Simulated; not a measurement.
# Se8Hg2Sn2Ag4, r2SCAN: a self-consistent calculation at fixed positions

Program: an electronic-structure code (development build), plane waves with its own PAW datasets. The cell is a slab in vacuum. It was generated, and needn't be a real material.

## Input

Lengths are in Å, energies in eV and positions fractional. Keys for the starting density, mixing and convergence are left out.

```yaml
crystal:
  lattice:
    - [8.55543, 0.0, 0.0]
    - [0.010214, -7.003719, 0.0]
    - [0.0, 0.0, 22.74348056]
  atoms:
    - { symbol: Se, position: [0.01967, 0.160632, 0.37714072] }
    - { symbol: Se, position: [0.466173, 0.62224, 0.62626653] }
    - { symbol: Hg, position: [0.988879, 0.541928, 0.37373347] }
    - { symbol: Hg, position: [0.470863, 0.024462, 0.60728061] }
    - { symbol: Se, position: [0.229715, 0.11273, 0.55788943] }
    - { symbol: Se, position: [0.242622, 0.621826, 0.43679334] }
    - { symbol: Se, position: [0.720632, 0.134032, 0.56099964] }
    - { symbol: Se, position: [0.740764, 0.600473, 0.44488662] }
    - { symbol: Sn, position: [0.958324, 0.020797, 0.61338705] }
    - { symbol: Sn, position: [0.498705, 0.545578, 0.3911142] }
    - { symbol: Ag, position: [0.2152, 0.491404, 0.55185811] }
    - { symbol: Ag, position: [0.224252, 0.993199, 0.45775833] }
    - { symbol: Ag, position: [0.720595, 0.506865, 0.54784644] }
    - { symbol: Ag, position: [0.734635, 0.023058, 0.4478889] }
    - { symbol: Se, position: [0.967351, 0.672445, 0.61652575] }
    - { symbol: Se, position: [0.476586, 0.159427, 0.39677941] }
kpoints:
  mp_grid: { grid: [2, 3, 1], shift: [0.0, 0.0, 0.0] }
magnetization:
  spin_polarized: false
scf:
  occupations: { method: gaussian, width: 0.2995 }
  lower_state_search: "off"
hamiltonian:
  pseudopotentials: { kind: paw }
  xc: r2scan
efield:
  axis: 3
  dipole_correction: true
  amplitude: 0.251
basis:
  ecutwfc: 500
```

## Result

- Free energy: -113971.1227 eV per cell, -7123.1952 eV per atom (its zero depends on the PAW datasets)
- Energy extrapolated to zero smearing: -113970.8924 eV per cell
- Valence electrons: 272
- k-points at the start of the run: 4
- Spin: not polarised

Electrons near each atom are the smooth valence density's integral over a sphere (radii in Å: Se 1.40, Hg 1.40, Sn 1.40, Ag 1.40). The spheres may overlap, only waves up to 11 Å⁻¹ are summed, and the values aren't ionic charges.

| Atom | Electrons |
|---|---|
| Se 1 | 14.79 |
| Se 2 | 14.75 |
| Hg 3 | 18.50 |
| Hg 4 | 18.61 |
| Se 5 | 15.18 |
| Se 6 | 15.07 |
| Se 7 | 15.15 |
| Se 8 | 15.15 |
| Sn 9 | 12.22 |
| Sn 10 | 12.24 |
| Ag 11 | 17.87 |
| Ag 12 | 18.02 |
| Ag 13 | 17.98 |
| Ag 14 | 17.87 |
| Se 15 | 14.95 |
| Se 16 | 14.86 |

Long-wave Fourier components of the smooth valence density, as its integral over the cell times exp(-iG·r), in electrons:

| h k l | d, Å | Re | Im |
|---|---|---|---|
| 0 0 1 | 22.744 | -228 | 0.34 |
| 0 0 2 | 11.372 | 120 | -1.15 |
| 1 0 0 | 8.555 | 0.56 | -3.02 |
| 1 0 1 | 8.008 | 0.60 | -8.62 |
| 1 0 -1 | 8.008 | 2.72 | 13.2 |
| 0 0 3 | 7.581 | -0.02 | 2.14 |
| 0 1 0 | 7.004 | -2.66 | -1.48 |
| 1 0 2 | 6.837 | -4.51 | 12.3 |
| 1 0 -2 | 6.837 | -7.47 | -13.2 |
| 0 1 1 | 6.694 | -10.1 | 13.7 |
| 0 1 -1 | 6.694 | 10.6 | -8.19 |
| 0 1 2 | 5.963 | 14.3 | -19.2 |
| 0 1 -2 | 5.963 | -5.11 | 8.70 |
| 0 0 4 | 5.686 | -81.4 | -2.34 |

This state isn't known to be the ground state.
